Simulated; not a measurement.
# Pd2Si2Th, PBE with spin-orbit coupling: a self-consistent calculation at fixed positions

Program: an electronic-structure code (development build), plane waves with its own PAW datasets. The cell is strained, with displaced atoms. It was generated, and needn't be a real material.

## Input

Lengths are in Å, energies in eV and positions fractional. Keys for the starting density, mixing and convergence are left out.

```yaml
crystal:
  lattice:
    - [-0.010584, 4.148698, -0.132348]
    - [4.308316, -0.010584, 0.094773]
    - [2.036597, 2.225839, -4.86129]
  atoms:
    - { symbol: Pd, position: [0.692208, 0.200586, 0.539758], spin: 1, spin_axis: [0.35596, 0.38904, -0.84967] }
    - { symbol: Pd, position: [0.247525, 0.745484, 0.51107], spin: 1, spin_axis: [0.35596, 0.38904, -0.84967] }
    - { symbol: Si, position: [0.405939, 0.39848, 0.291642] }
    - { symbol: Si, position: [0.585221, 0.557485, 0.771297] }
    - { symbol: Th, position: [0.986187, 0.008282, 0.017481] }
kpoints:
  mp_grid: { grid: [5, 5, 4], shift: [0.0, 0.0, 0.0] }
magnetization:
  noncollinear: true
  spin_orbit: true
scf:
  occupations: { method: methfessel_paxton, width: 0.2249 }
hamiltonian:
  pseudopotentials: { kind: paw_fr }
  xc: pbe
basis:
  ecutwfc: 420
```

## Result

- Free energy: -28531.6179 eV per cell, -5706.3236 eV per atom (its zero depends on the PAW datasets)
- Energy extrapolated to zero smearing: -28531.6178 eV per cell
- Valence electrons: 56
- k-points at the start of the run: 100
- Spin: spinor wavefunctions, with every site's spin moment under 0.01 μB

Electrons near each atom are the smooth valence density's integral over a sphere (radii in Å: Pd 1.40, Si 1.40, Th 1.40). The spheres may overlap, only waves up to 11 Å⁻¹ are summed, and the values aren't ionic charges.

| Atom | Electrons |
|---|---|
| Pd 1 | 17.80 |
| Pd 2 | 17.74 |
| Si 3 | 4.01 |
| Si 4 | 3.79 |
| Th 5 | 8.55 |

Long-wave Fourier components of the smooth valence density, as its integral over the cell times exp(-iG·r), in electrons:

| h k l | d, Å | Re | Im |
|---|---|---|---|
| 0 0 1 | 4.831 | -22.4 | 4.01 |
| 0 1 0 | 4.000 | 6.46 | -0.16 |
| 1 0 1 | 3.899 | 6.41 | 0.25 |
| 0 1 1 | 3.868 | 2.78 | -0.89 |
| 1 0 0 | 3.722 | -2.12 | -0.49 |
| 1 -1 0 | 2.989 | -17.4 | -0.21 |
| 1 1 1 | 2.981 | -16.7 | -4.86 |
| 0 1 -1 | 2.636 | -1.05 | -1.14 |
| 1 -1 1 | 2.635 | 23.3 | -2.78 |
| 1 0 2 | 2.626 | 4.05 | -0.84 |
| 1 1 2 | 2.554 | 21.7 | 0.53 |
| 0 1 2 | 2.525 | 2.58 | -0.82 |
| 1 1 0 | 2.520 | 20.6 | 6.84 |
| 1 0 -1 | 2.467 | 7.56 | 2.30 |

This state isn't known to be the ground state.
